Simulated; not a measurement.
# I4As4Te4, r2SCAN: a self-consistent calculation at fixed positions

Program: an electronic-structure code (development build), plane waves with its own PAW datasets. The cell is a known structure type with other elements put in, at an estimated volume. It was generated, and needn't be a real material.

## Input

Lengths are in Å, energies in eV and positions fractional. Keys for the starting density, mixing and convergence are left out.

```yaml
crystal:
  lattice:
    - [8.032392, 0.0, 0.0]
    - [0.0, 4.28228, 0.0]
    - [0.0, 0.0, 10.536278]
  atoms:
    - { symbol: I, position: [0.22492, 0.25, 0.34263] }
    - { symbol: I, position: [0.27508, 0.75, 0.84263] }
    - { symbol: I, position: [0.72492, 0.25, 0.15737] }
    - { symbol: I, position: [0.77508, 0.75, 0.65737] }
    - { symbol: As, position: [0.09161, 0.25, 0.03882] }
    - { symbol: As, position: [0.40839, 0.75, 0.53882] }
    - { symbol: As, position: [0.59161, 0.25, 0.46118] }
    - { symbol: As, position: [0.90839, 0.75, 0.96118] }
    - { symbol: Te, position: [0.0901, 0.25, 0.6496] }
    - { symbol: Te, position: [0.4099, 0.75, 0.1496] }
    - { symbol: Te, position: [0.5901, 0.25, 0.8504] }
    - { symbol: Te, position: [0.9099, 0.75, 0.3504] }
kpoints:
  mp_grid: { grid: [3, 4, 2], shift: [0.0, 0.0, 0.0] }
magnetization:
  spin_polarized: false
scf:
  occupations: { method: fermi_dirac, width: 0.0195 }
  lower_state_search: "off"
hamiltonian:
  pseudopotentials: { kind: paw }
  xc: r2scan
basis:
  ecutwfc: 500
```

## Result

- Free energy: -77541.3526 eV per cell, -6461.7794 eV per atom (its zero depends on the PAW datasets)
- Energy extrapolated to zero smearing: -77541.3436 eV per cell
- Valence electrons: 192
- k-points at the start of the run: 12
- Spin: not polarised

Electrons near each atom are the smooth valence density's integral over a sphere (radii in Å: I 1.40, As 1.40, Te 1.40). The spheres may overlap, only waves up to 11 Å⁻¹ are summed, and the values aren't ionic charges.

| Atom | Electrons |
|---|---|
| I 1 | 14.93 |
| I 2 | 14.93 |
| I 3 | 14.93 |
| I 4 | 14.93 |
| As 5 | 13.66 |
| As 6 | 13.66 |
| As 7 | 13.66 |
| As 8 | 13.66 |
| Te 9 | 13.90 |
| Te 10 | 13.90 |
| Te 11 | 13.90 |
| Te 12 | 13.90 |

Long-wave Fourier components of the smooth valence density, as its integral over the cell times exp(-iG·r), in electrons:

| h k l | d, Å | Re | Im |
|---|---|---|---|
| 1 0 1 | 6.388 | 11.0 | 0.00 |
| 1 0 -1 | 6.388 | 11.0 | 0.00 |
| 0 0 2 | 5.268 | 7.37 | 0.00 |
| 1 0 2 | 4.405 | 9.76 | 0.00 |
| 1 0 -2 | 4.405 | -9.76 | 0.00 |
| 2 0 0 | 4.016 | -8.25 | 0.00 |
| 0 1 1 | 3.967 | -15.2 | 0.00 |
| 0 1 -1 | 3.967 | 15.2 | 0.00 |
| 2 0 1 | 3.753 | 10.1 | 0.00 |
| 2 0 -1 | 3.753 | -10.1 | 0.00 |
| 1 1 1 | 3.557 | 15.1 | 0.00 |
| 1 1 -1 | 3.557 | 15.1 | 0.00 |
| 1 -1 1 | 3.557 | -15.1 | 0.00 |
| 1 -1 -1 | 3.557 | -15.1 | 0.00 |

This state isn't known to be the ground state.
